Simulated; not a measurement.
# LaErFeNiO5, PBE: a self-consistent calculation at fixed positions

Program: an electronic-structure code (development build), plane waves with its own PAW datasets. The cell is a crystal's, with a point defect. It was generated, and needn't be a real material.

## Input

Lengths are in Å, energies in eV and positions fractional. Keys for the starting density, mixing and convergence are left out.

```yaml
crystal:
  lattice:
    - [0.049161, 5.573731, 0.01494]
    - [3.568069, 0.032153, -0.004562]
    - [1.815479, 2.788241, -5.319902]
  atoms:
    - { symbol: La, position: [0.210978, 0.160775, 0.601202] }
    - { symbol: Er, position: [0.79843, 0.778903, 0.415637] }
    - { symbol: Fe, position: [0.51163, 0.961849, 0.012904] }
    - { symbol: Ni, position: [0.988488, 0.512027, 0.990168] }
    - { symbol: O, position: [0.404954, 0.597583, 0.709591] }
    - { symbol: O, position: [0.922913, 0.664788, 0.686993] }
    - { symbol: O, position: [0.60327, 0.351727, 0.296076] }
    - { symbol: O, position: [0.067987, 0.341259, 0.285781] }
    - { symbol: O, position: [0.008171, 0.989943, 0.02349] }
kpoints:
  mp_grid: { grid: [4, 5, 4], shift: [0.0, 0.5, 0.0] }
magnetization:
  spin_polarized: false
scf:
  occupations: { method: fermi_dirac }
  lower_state_search: "off"
hamiltonian:
  pseudopotentials: { kind: paw }
  xc: pbe
basis:
  ecutwfc: 420
```

## Result

- Free energy: -31491.9292 eV per cell, -3499.1032 eV per atom (its zero depends on the PAW datasets)
- Energy extrapolated to zero smearing: -31491.4319 eV per cell
- Valence electrons: 97
- k-points at the start of the run: 42
- Spin: not polarised

Electrons near each atom are the smooth valence density's integral over a sphere (radii in Å: La 1.40, Er 1.40, Fe 1.40, Ni 1.38, O 0.95). The spheres may overlap, only waves up to 11 Å⁻¹ are summed, and the values aren't ionic charges.

| Atom | Electrons |
|---|---|
| La 1 | 8.84 |
| Er 2 | 20.61 |
| Fe 3 | 14.77 |
| Ni 4 | 18.74 |
| O 5 | 5.71 |
| O 6 | 5.77 |
| O 7 | 5.69 |
| O 8 | 5.68 |
| O 9 | 5.86 |

Long-wave Fourier components of the smooth valence density, as its integral over the cell times exp(-iG·r), in electrons:

| h k l | d, Å | Re | Im |
|---|---|---|---|
| 0 0 1 | 5.325 | 6.84 | -6.06 |
| 1 0 0 | 4.949 | 15.8 | 12.7 |
| 1 0 1 | 4.927 | 15.3 | -9.16 |
| 0 1 1 | 3.386 | -2.60 | -9.09 |
| 0 1 0 | 3.380 | -4.06 | 14.4 |
| 1 1 1 | 3.029 | -4.94 | -1.33 |
| 1 0 -1 | 3.002 | -9.23 | -6.72 |
| 1 0 2 | 2.987 | -7.78 | 11.2 |
| 1 -1 0 | 2.981 | -0.65 | -2.37 |
| 2 0 1 | 2.787 | 28.4 | -3.01 |
| 0 0 2 | 2.663 | 20.8 | 6.25 |
| 1 1 0 | 2.634 | -31.8 | 3.23 |
| 1 1 2 | 2.632 | -32.6 | -7.74 |
| 1 -1 -1 | 2.607 | -32.4 | 7.52 |

This state isn't known to be the ground state.
